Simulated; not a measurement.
# Cu6Se8P2, PBE: a self-consistent calculation at fixed positions

Program: an electronic-structure code (development build), plane waves with its own PAW datasets. The cell is a slab in vacuum. It was generated, and needn't be a real material.

## Input

Lengths are in Å, energies in eV and positions fractional. Keys for the starting density, mixing and convergence are left out.

```yaml
crystal:
  lattice:
    - [7.772951, 0.0, 0.0]
    - [-0.032179, 6.444921, 0.0]
    - [0.0, 0.0, 21.79884387]
  atoms:
    - { symbol: Cu, position: [0.000934, 0.533276, 0.39968636], spin: 1.0 }
    - { symbol: Cu, position: [0.505014, 0.996123, 0.61007106], spin: 1.0 }
    - { symbol: Se, position: [0.250582, 0.387257, 0.45041689] }
    - { symbol: Se, position: [0.219978, 0.820541, 0.55838893] }
    - { symbol: Se, position: [0.763233, 0.893945, 0.5559274] }
    - { symbol: Se, position: [0.759228, 0.348189, 0.45196047] }
    - { symbol: P, position: [0.011704, 0.005905, 0.6049485] }
    - { symbol: P, position: [0.479343, 0.525485, 0.38992894] }
    - { symbol: Cu, position: [0.244126, 0.975058, 0.45761016], spin: 1.0 }
    - { symbol: Cu, position: [0.252614, 0.487715, 0.56702068], spin: 1.0 }
    - { symbol: Cu, position: [0.734321, 0.491421, 0.56229551], spin: 1.0 }
    - { symbol: Cu, position: [0.742465, 0.976582, 0.44715566], spin: 1.0 }
    - { symbol: Se, position: [0.022205, 0.333786, 0.60360936] }
    - { symbol: Se, position: [0.490226, 0.852595, 0.39722155] }
    - { symbol: Se, position: [0.011173, 0.913255, 0.39069252] }
    - { symbol: Se, position: [0.519794, 0.337239, 0.60709146] }
kpoints:
  mp_grid: { grid: [3, 3, 1], shift: [0.0, 0.5, 0.0] }
magnetization:
  spin_polarized: true
scf:
  occupations: { method: methfessel_paxton, width: 0.0143 }
hamiltonian:
  pseudopotentials: { kind: paw }
  xc: pbe
efield:
  axis: 3
  dipole_correction: true
  amplitude: -0.052
basis:
  ecutwfc: 420
```

## Result

- Free energy: -85012.9970 eV per cell, -5313.3123 eV per atom (its zero depends on the PAW datasets)
- Energy extrapolated to zero smearing: -85012.9970 eV per cell
- Valence electrons: 252
- k-points at the start of the run: 5
- Spin: collinear

Electrons near each atom are the smooth valence density's integral over a sphere (radii in Å: Cu 1.40, Se 1.40, P 1.39). The spheres may overlap, only waves up to 11 Å⁻¹ are summed, and the values aren't ionic charges. The spin moments are the program's own, from other spheres that don't overlap.

| Atom | Electrons | Spin moment, μB |
|---|---|---|
| Cu 1 | 18.32 | 0.06 |
| Cu 2 | 18.44 | 0.04 |
| Se 3 | 15.00 | 0.02 |
| Se 4 | 15.27 | 0.01 |
| Se 5 | 15.09 | 0.02 |
| Se 6 | 14.91 | 0.02 |
| P 7 | 4.76 | 0.01 |
| P 8 | 4.47 | 0.00 |
| Cu 9 | 18.49 | 0.05 |
| Cu 10 | 18.88 | 0.02 |
| Cu 11 | 18.54 | 0.04 |
| Cu 12 | 18.55 | 0.04 |
| Se 13 | 15.31 | 0.01 |
| Se 14 | 15.21 | 0.01 |
| Se 15 | 14.95 | 0.07 |
| Se 16 | 15.23 | 0.04 |

Long-wave Fourier components of the smooth valence density, as the integral over the cell of the density times exp(-iG·r), in electrons:

| h k l | d, Å | Re | Im |
|---|---|---|---|
| 0 0 1 | 21.799 | -218 | 6.05 |
| 0 0 2 | 10.899 | 130 | -9.04 |
| 1 0 0 | 7.773 | 2.62 | -2.45 |
| 1 0 1 | 7.321 | -3.09 | -15.3 |
| 1 0 -1 | 7.321 | -2.99 | 19.2 |
| 0 0 3 | 7.266 | -24.5 | 7.24 |
| 0 1 0 | 6.445 | 4.55 | 2.50 |
| 1 0 2 | 6.328 | 3.73 | 25.7 |
| 1 0 -2 | 6.328 | 3.95 | -27.1 |
| 0 1 1 | 6.181 | 14.2 | -10.7 |
| 0 1 -1 | 6.181 | -21.3 | 5.93 |
| 0 1 2 | 5.548 | -22.4 | 18.1 |
| 0 1 -2 | 5.548 | 25.3 | -14.4 |
| 0 0 4 | 5.450 | -62.1 | -0.99 |

This state isn't known to be the ground state.
